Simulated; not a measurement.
# BaLa2CoO5, r2SCAN: a self-consistent calculation at fixed positions

Program: an electronic-structure code (development build), plane waves with its own PAW datasets. The cell is a known structure type with other elements put in, at an estimated volume. It was generated, and needn't be a real material.

## Input

Lengths are in Å, energies in eV and positions fractional. Keys for the starting density, mixing and convergence are left out.

```yaml
crystal:
  lattice:
    - [0.0, 5.952633, 0.0]
    - [3.829595, 0.0, 0.0]
    - [1.914797, 2.976316, -5.901843]
  atoms:
    - { symbol: Ba, position: [0.0, 0.0, 0.0] }
    - { symbol: La, position: [0.7033, 0.2033, 0.5934] }
    - { symbol: La, position: [0.2967, 0.7967, 0.4066] }
    - { symbol: Co, position: [0.5, 0.5, 0.0] }
    - { symbol: O, position: [0.5, 0.0, 0.0] }
    - { symbol: O, position: [0.109, 0.351, 0.298] }
    - { symbol: O, position: [0.593, 0.351, 0.298] }
    - { symbol: O, position: [0.891, 0.649, 0.702] }
    - { symbol: O, position: [0.407, 0.649, 0.702] }
kpoints:
  mp_grid: { grid: [4, 5, 3], shift: [0.0, 0.0, 0.0] }
magnetization:
  spin_polarized: false
scf:
  occupations: { method: cold, width: 0.0928 }
  lower_state_search: "off"
hamiltonian:
  pseudopotentials: { kind: paw }
  xc: r2scan
basis:
  ecutwfc: 500
```

## Result

- Free energy: -26480.0937 eV per cell, -2942.2326 eV per atom (its zero depends on the PAW datasets)
- Energy extrapolated to zero smearing: -26480.0880 eV per cell
- Valence electrons: 79
- k-points at the start of the run: 31
- Spin: not polarised

Electrons near each atom are the smooth valence density's integral over a sphere (radii in Å: Ba 1.40, La 1.40, Co 1.39, O 0.95). The spheres may overlap, only waves up to 11 Å⁻¹ are summed, and the values aren't ionic charges.

| Atom | Electrons |
|---|---|
| Ba 1 | 7.32 |
| La 2 | 8.41 |
| La 3 | 8.41 |
| Co 4 | 16.83 |
| O 5 | 5.80 |
| O 6 | 5.69 |
| O 7 | 5.69 |
| O 8 | 5.69 |
| O 9 | 5.69 |

Long-wave Fourier components of the smooth valence density, as its integral over the cell times exp(-iG·r), in electrons:

| h k l | d, Å | Re | Im |
|---|---|---|---|
| 0 0 1 | 5.902 | 8.06 | 0.00 |
| 1 0 0 | 5.315 | -19.2 | 0.00 |
| 1 0 1 | 5.315 | -19.2 | 0.00 |
| 0 1 0 | 3.643 | -12.9 | 0.00 |
| 0 1 1 | 3.643 | -12.9 | 0.00 |
| 1 0 2 | 3.282 | -5.69 | 0.00 |
| 1 0 -1 | 3.282 | -5.69 | 0.00 |
| 1 1 1 | 3.221 | 3.71 | 0.00 |
| 1 -1 0 | 3.221 | 3.71 | 0.00 |
| 2 0 1 | 2.976 | 10.2 | 0.00 |
| 0 0 2 | 2.951 | 8.43 | 0.00 |
| 1 1 0 | 2.827 | 16.7 | 0.00 |
| 1 1 2 | 2.827 | 16.7 | 0.00 |
| 1 -1 1 | 2.827 | 16.7 | 0.00 |

This state isn't known to be the ground state.
